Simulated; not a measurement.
# Sb2Na6, a composed functional: a self-consistent calculation at fixed positions

Program: an electronic-structure code (development build), plane waves with its own PAW datasets. The cell is a known structure type with other elements put in, at an estimated volume, with no exact symmetry. It was generated, and needn't be a real material.

## Input

Lengths are in Å, energies in eV and positions fractional. Keys for the starting density, mixing and convergence are left out.

```yaml
crystal:
  lattice:
    - [5.29759637, 0.06478668, 0.12336252]
    - [-2.59269138, 4.5375129, -0.02595906]
    - [0.21791543, 0.07286513, 9.31822134]
  atoms:
    - { symbol: Sb, position: [0.342009, 0.667086, 0.24822] }
    - { symbol: Sb, position: [0.672391, 0.318074, 0.748131] }
    - { symbol: Na, position: [0.992271, 0.000897, 0.253855] }
    - { symbol: Na, position: [0.004315, 0.001834, 0.748874] }
    - { symbol: Na, position: [0.346513, 0.675765, 0.579012] }
    - { symbol: Na, position: [0.676389, 0.332749, 0.085941] }
    - { symbol: Na, position: [0.349515, 0.67677, 0.910362] }
    - { symbol: Na, position: [0.674313, 0.347536, 0.418511] }
kpoints:
  mp_grid: { grid: [4, 4, 2], shift: [0.5, 0.5, 0.5] }
magnetization:
  spin_polarized: false
scf:
  occupations: { method: fermi_dirac }
  lower_state_search: "off"
hamiltonian:
  pseudopotentials: { kind: paw }
  xc: { exchange: r2scan, correlation: pbesol }
basis:
  ecutwfc: 500
```

## Result

- Free energy: -21964.5963 eV per cell, -2745.5745 eV per atom (its zero depends on the PAW datasets)
- Energy extrapolated to zero smearing: -21964.5963 eV per cell
- Valence electrons: 84
- k-points at the start of the run: 16
- Spin: not polarised

Electrons near each atom are the smooth valence density's integral over a sphere (radii in Å: Sb 1.40, Na 1.40). The spheres may overlap, only waves up to 11 Å⁻¹ are summed, and the values aren't ionic charges.

| Atom | Electrons |
|---|---|
| Sb 1 | 13.17 |
| Sb 2 | 13.18 |
| Na 3 | 8.30 |
| Na 4 | 8.30 |
| Na 5 | 8.24 |
| Na 6 | 8.23 |
| Na 7 | 8.23 |
| Na 8 | 8.24 |

Long-wave Fourier components of the smooth valence density, as its integral over the cell times exp(-iG·r), in electrons:

| h k l | d, Å | Re | Im |
|---|---|---|---|
| 0 0 1 | 9.310 | -0.68 | 0.05 |
| 0 0 2 | 4.655 | -24.4 | -0.01 |
| 1 0 0 | 4.628 | -12.7 | 1.87 |
| 0 1 0 | 4.569 | -10.7 | 0.14 |
| 1 -1 0 | 4.533 | -12.4 | 1.81 |
| 1 0 1 | 4.226 | -6.37 | -0.08 |
| 1 -1 1 | 4.128 | 5.96 | -1.02 |
| 0 1 1 | 4.125 | 7.56 | 1.37 |
| 0 1 -1 | 4.077 | -6.52 | -1.77 |
| 1 0 -1 | 4.067 | 5.89 | 0.07 |
| 1 -1 -1 | 4.024 | -6.81 | 1.90 |
| 1 0 2 | 3.364 | -10.5 | 0.12 |
| 1 -1 2 | 3.301 | -10.6 | -0.18 |
| 0 1 2 | 3.285 | -12.7 | 0.68 |

This state isn't known to be the ground state.
